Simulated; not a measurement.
# Zn2Se2, PBE: a self-consistent calculation at fixed positions

Program: an electronic-structure code (development build), plane waves with its own PAW datasets. The cell is strained, with displaced atoms. It was generated, and needn't be a real material.

## Input

Lengths are in Å, energies in eV and positions fractional. Keys for the starting density, mixing and convergence are left out.

```yaml
crystal:
  lattice:
    - [-2.848107, 5.71738, 2.780781]
    - [2.836234, -0.018887, 2.806682]
    - [2.803204, 2.829167, 0.014143]
  atoms:
    - { symbol: Zn, position: [0.990194, 0.948313, 0.062633] }
    - { symbol: Zn, position: [0.49071, 0.492457, 0.008439] }
    - { symbol: Se, position: [0.132928, 0.299183, 0.267521] }
    - { symbol: Se, position: [0.565753, 0.820841, 0.298257] }
kpoints:
  mp_grid: { grid: [3, 5, 6], shift: [0.5, 0.0, 0.5] }
magnetization:
  spin_polarized: false
scf:
  occupations: { method: fermi_dirac, width: 0.0135 }
  lower_state_search: "off"
hamiltonian:
  pseudopotentials: { kind: paw }
  xc: pbe
basis:
  ecutwfc: 420
```

## Result

- Free energy: -17578.3140 eV per cell, -4394.5785 eV per atom (its zero depends on the PAW datasets)
- Energy extrapolated to zero smearing: -17578.3140 eV per cell
- Valence electrons: 56
- k-points at the start of the run: 45
- Spin: not polarised

Electrons near each atom are the smooth valence density's integral over a sphere (radii in Å: Zn 1.40, Se 1.40). The spheres may overlap, only waves up to 11 Å⁻¹ are summed, and the values aren't ionic charges.

| Atom | Electrons |
|---|---|
| Zn 1 | 11.19 |
| Zn 2 | 11.59 |
| Se 3 | 15.20 |
| Se 4 | 15.21 |

Long-wave Fourier components of the smooth valence density, as its integral over the cell times exp(-iG·r), in electrons:

| h k l | d, Å | Re | Im |
|---|---|---|---|
| 1 0 0 | 6.524 | -3.56 | -4.94 |
| 1 0 1 | 3.410 | -2.29 | -0.97 |
| 0 1 1 | 3.400 | -2.16 | -3.78 |
| 0 1 0 | 3.390 | 1.02 | 1.83 |
| 1 -1 0 | 3.283 | 22.7 | 19.3 |
| 2 0 0 | 3.262 | 24.0 | -17.8 |
| 1 1 1 | 3.254 | 9.35 | 21.9 |
| 0 0 1 | 3.232 | 12.1 | -26.1 |
| 2 0 1 | 2.848 | -3.81 | -3.98 |
| 1 -1 -1 | 2.822 | -3.28 | 2.37 |
| 1 1 0 | 2.793 | -1.77 | -7.20 |
| 2 -1 0 | 2.621 | 5.81 | -9.26 |
| 2 1 1 | 2.587 | 4.84 | -1.77 |
| 1 0 -1 | 2.561 | 4.63 | 0.10 |

This state isn't known to be the ground state.
